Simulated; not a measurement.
# Pd2Eu2Tl4, PBE: a self-consistent calculation at fixed positions

Program: an electronic-structure code (development build), plane waves with its own PAW datasets. The cell is strained, with displaced atoms. It was generated, and needn't be a real material.

## Input

Lengths are in Å, energies in eV and positions fractional. Keys for the starting density, mixing and convergence are left out.

```yaml
crystal:
  lattice:
    - [4.391462, -0.004918, -0.02972]
    - [2.201664, -5.256162, 0.011945]
    - [0.054017, 0.040388, -7.823832]
  atoms:
    - { symbol: Pd, position: [0.295833, 0.40128, 0.750686] }
    - { symbol: Pd, position: [0.810479, 0.547729, 0.235764] }
    - { symbol: Eu, position: [0.538572, 0.844419, 0.749044] }
    - { symbol: Eu, position: [0.464029, 0.072453, 0.240535] }
    - { symbol: Tl, position: [0.16873, 0.713931, 0.436283] }
    - { symbol: Tl, position: [0.92771, 0.265257, 0.930604] }
    - { symbol: Tl, position: [0.88845, 0.265281, 0.538006] }
    - { symbol: Tl, position: [0.1927, 0.669132, 0.056204] }
kpoints:
  mp_grid: { grid: [5, 4, 3], shift: [0.0, 0.5, 0.0] }
magnetization:
  spin_polarized: true
scf:
  occupations: { method: fermi_dirac }
hamiltonian:
  pseudopotentials: { kind: paw }
  xc: pbe
basis:
  ecutwfc: 420
```

## Result

- Free energy: -77256.9837 eV per cell, -9657.1230 eV per atom (its zero depends on the PAW datasets)
- Energy extrapolated to zero smearing: -77256.8701 eV per cell
- Valence electrons: 122
- k-points at the start of the run: 30
- Spin: collinear
- Total spin moment of the cell: about 13.9 μB

Electrons near each atom are the smooth valence density's integral over a sphere (radii in Å: Pd 1.40, Eu 1.40, Tl 1.40). The spheres may overlap, only waves up to 11 Å⁻¹ are summed, and the values aren't ionic charges. The spin moments are the program's own, from other spheres that don't overlap.

| Atom | Electrons | Spin moment, μB |
|---|---|---|
| Pd 1 | 17.48 | -0.02 |
| Pd 2 | 17.54 | -0.02 |
| Eu 3 | 14.85 | 6.69 |
| Eu 4 | 14.87 | 6.66 |
| Tl 5 | 11.47 | 0.00 |
| Tl 6 | 11.53 | 0.00 |
| Tl 7 | 11.44 | 0.00 |
| Tl 8 | 11.56 | 0.00 |

Long-wave Fourier components of the smooth valence density, as its integral over the cell times exp(-iG·r), in electrons:

| h k l | d, Å | Re | Im |
|---|---|---|---|
| 0 0 1 | 7.823 | 1.83 | -0.80 |
| 0 1 0 | 5.253 | -16.9 | -0.58 |
| 0 1 -1 | 4.382 | -12.4 | 0.28 |
| 0 1 1 | 4.341 | 6.46 | -0.58 |
| 1 1 0 | 4.055 | -13.4 | -5.94 |
| 1 0 0 | 4.048 | 0.30 | -6.80 |
| 0 0 2 | 3.912 | -24.8 | -0.59 |
| 1 0 1 | 3.620 | 11.0 | -8.27 |
| 1 1 1 | 3.613 | -7.48 | 4.42 |
| 1 1 -1 | 3.587 | -0.29 | -4.97 |
| 1 0 -1 | 3.571 | -12.1 | 4.98 |
| 0 1 -2 | 3.153 | 0.16 | -3.51 |
| 0 1 2 | 3.122 | 3.25 | 0.00 |
| 1 0 2 | 2.837 | 30.7 | 0.68 |

This state isn't known to be the ground state.
